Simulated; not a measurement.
# Ag2Bi4, HSE06: a self-consistent calculation at fixed positions

Program: an electronic-structure code (development build), plane waves with its own PAW datasets. The cell is a known structure type with other elements put in, then strained and with its atoms displaced. It was generated, and needn't be a real material.

## Input

Lengths are in Å, energies in eV and positions fractional. Keys for the starting density, mixing and convergence are left out.

```yaml
crystal:
  lattice:
    - [4.446453, 0.004901, -0.004221]
    - [2.213591, -8.718608, -0.001743]
    - [0.004182, 0.000185, -4.42093]
  atoms:
    - { symbol: Ag, position: [0.064093, 0.77717, 0.750498] }
    - { symbol: Ag, position: [0.888219, 0.218887, 0.248734] }
    - { symbol: Bi, position: [0.752925, 0.505295, 0.762529] }
    - { symbol: Bi, position: [0.24613, 0.5274, 0.237195] }
    - { symbol: Bi, position: [0.426462, 0.126599, 0.735167] }
    - { symbol: Bi, position: [0.570768, 0.897878, 0.238674] }
kpoints:
  mp_grid: { grid: [3, 1, 3], shift: [0, 0, 0] }
magnetization:
  spin_polarized: false
scf:
  occupations: { method: fermi_dirac }
hamiltonian:
  pseudopotentials: { kind: paw }
  xc: hse06
basis:
  ecutwfc: 420
```

## Result

The hybrid ran on the mesh above. Its free energy and density were then corrected to a 4×2×4 mesh, by adding the change that a PBE run showed between the two meshes.

- Free energy: -64787.3530 eV per cell, -10797.8922 eV per atom (its zero depends on the PAW datasets)
- Valence electrons: 98
- k-points at the start of the run: 5
- Spin: not polarised

Electrons near each atom are the smooth valence density's integral over a sphere (radii in Å: Ag 1.40, Bi 1.40). The spheres may overlap, only waves up to 11 Å⁻¹ are summed, and the values aren't ionic charges.

| Atom | Electrons |
|---|---|
| Ag 1 | 17.94 |
| Ag 2 | 17.89 |
| Bi 3 | 12.80 |
| Bi 4 | 12.80 |
| Bi 5 | 12.79 |
| Bi 6 | 12.79 |

Long-wave Fourier components of the smooth valence density, as its integral over the cell times exp(-iG·r), in electrons:

| h k l | d, Å | Re | Im |
|---|---|---|---|
| 0 1 0 | 8.721 | -0.06 | 1.29 |
| 0 0 1 | 4.421 | 1.67 | -0.01 |
| 0 2 0 | 4.361 | -5.25 | -5.51 |
| 1 0 0 | 4.311 | 7.22 | 3.77 |
| 1 1 0 | 4.306 | 0.90 | 4.63 |
| 0 1 -1 | 3.943 | 13.0 | 2.73 |
| 0 1 1 | 3.943 | -16.3 | -0.34 |
| 1 -1 0 | 3.536 | -18.8 | -2.17 |
| 1 2 0 | 3.528 | -29.0 | -1.07 |
| 0 2 -1 | 3.105 | -3.18 | 3.28 |
| 0 2 1 | 3.104 | 5.81 | -1.21 |
| 1 0 1 | 3.089 | 4.61 | 2.66 |
| 1 1 1 | 3.088 | -6.79 | -4.80 |
| 1 0 -1 | 3.084 | -4.01 | -1.43 |

This state isn't known to be the ground state.
